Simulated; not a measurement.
# Ca2Ni2N2, r2SCAN: a self-consistent calculation at fixed positions

Program: an electronic-structure code (development build), plane waves with its own PAW datasets. The cell is disordered. It was generated, and needn't be a real material.

## Input

Lengths are in Å, energies in eV and positions fractional. Keys for the starting density, mixing and convergence are left out.

```yaml
crystal:
  lattice:
    - [4.3969, -0.170062, 0.833299]
    - [-0.586223, 4.328632, -0.645217]
    - [0.786759, 0.06234, 4.965689]
  atoms:
    - { symbol: Ca, position: [0.382507, 0.088062, 0.226617] }
    - { symbol: Ca, position: [0.750372, 0.681077, 0.37649] }
    - { symbol: Ni, position: [0.243712, 0.168835, 0.782771] }
    - { symbol: Ni, position: [0.117939, 0.622264, 0.686695] }
    - { symbol: "N", position: [0.421033, 0.613444, 0.922537] }
    - { symbol: "N", position: [0.789776, 0.928054, 0.820387] }
kpoints:
  mp_grid: { grid: [4, 4, 4], shift: [0.0, 0.5, 0.5] }
magnetization:
  spin_polarized: false
scf:
  occupations: { method: gaussian, width: 0.0683 }
  lower_state_search: "off"
hamiltonian:
  pseudopotentials: { kind: paw }
  xc: r2scan
basis:
  ecutwfc: 500
```

## Result

- Free energy: -16100.5787 eV per cell, -2683.4298 eV per atom (its zero depends on the PAW datasets)
- Energy extrapolated to zero smearing: -16100.5742 eV per cell
- Valence electrons: 66
- k-points at the start of the run: 32
- Spin: not polarised

Electrons near each atom are the smooth valence density's integral over a sphere (radii in Å: Ca 1.40, Ni 1.38, N 1.02). The spheres may overlap, only waves up to 11 Å⁻¹ are summed, and the values aren't ionic charges.

| Atom | Electrons |
|---|---|
| Ca 1 | 8.71 |
| Ca 2 | 8.59 |
| Ni 3 | 17.77 |
| Ni 4 | 17.81 |
| N 5 | 4.61 |
| N 6 | 4.64 |

Long-wave Fourier components of the smooth valence density, as its integral over the cell times exp(-iG·r), in electrons:

| h k l | d, Å | Re | Im |
|---|---|---|---|
| 0 0 1 | 4.713 | -1.60 | 23.6 |
| 0 1 0 | 4.312 | 0.10 | 4.54 |
| 1 0 0 | 4.166 | 4.09 | -21.6 |
| 1 0 1 | 3.770 | 13.9 | 10.4 |
| 0 1 -1 | 3.342 | 5.72 | -3.86 |
| 1 -1 0 | 3.257 | 5.69 | -8.86 |
| 1 -1 1 | 3.199 | 1.30 | 3.70 |
| 0 1 1 | 3.041 | 8.03 | -11.6 |
| 1 1 0 | 2.789 | -19.5 | 5.60 |
| 1 0 -1 | 2.723 | -25.0 | -15.9 |
| 1 1 1 | 2.577 | -6.80 | -6.65 |
| 1 0 2 | 2.403 | -12.5 | 10.8 |
| 0 0 2 | 2.356 | -23.2 | 3.24 |
| 1 -1 -1 | 2.351 | 8.01 | 3.06 |

This state isn't known to be the ground state.
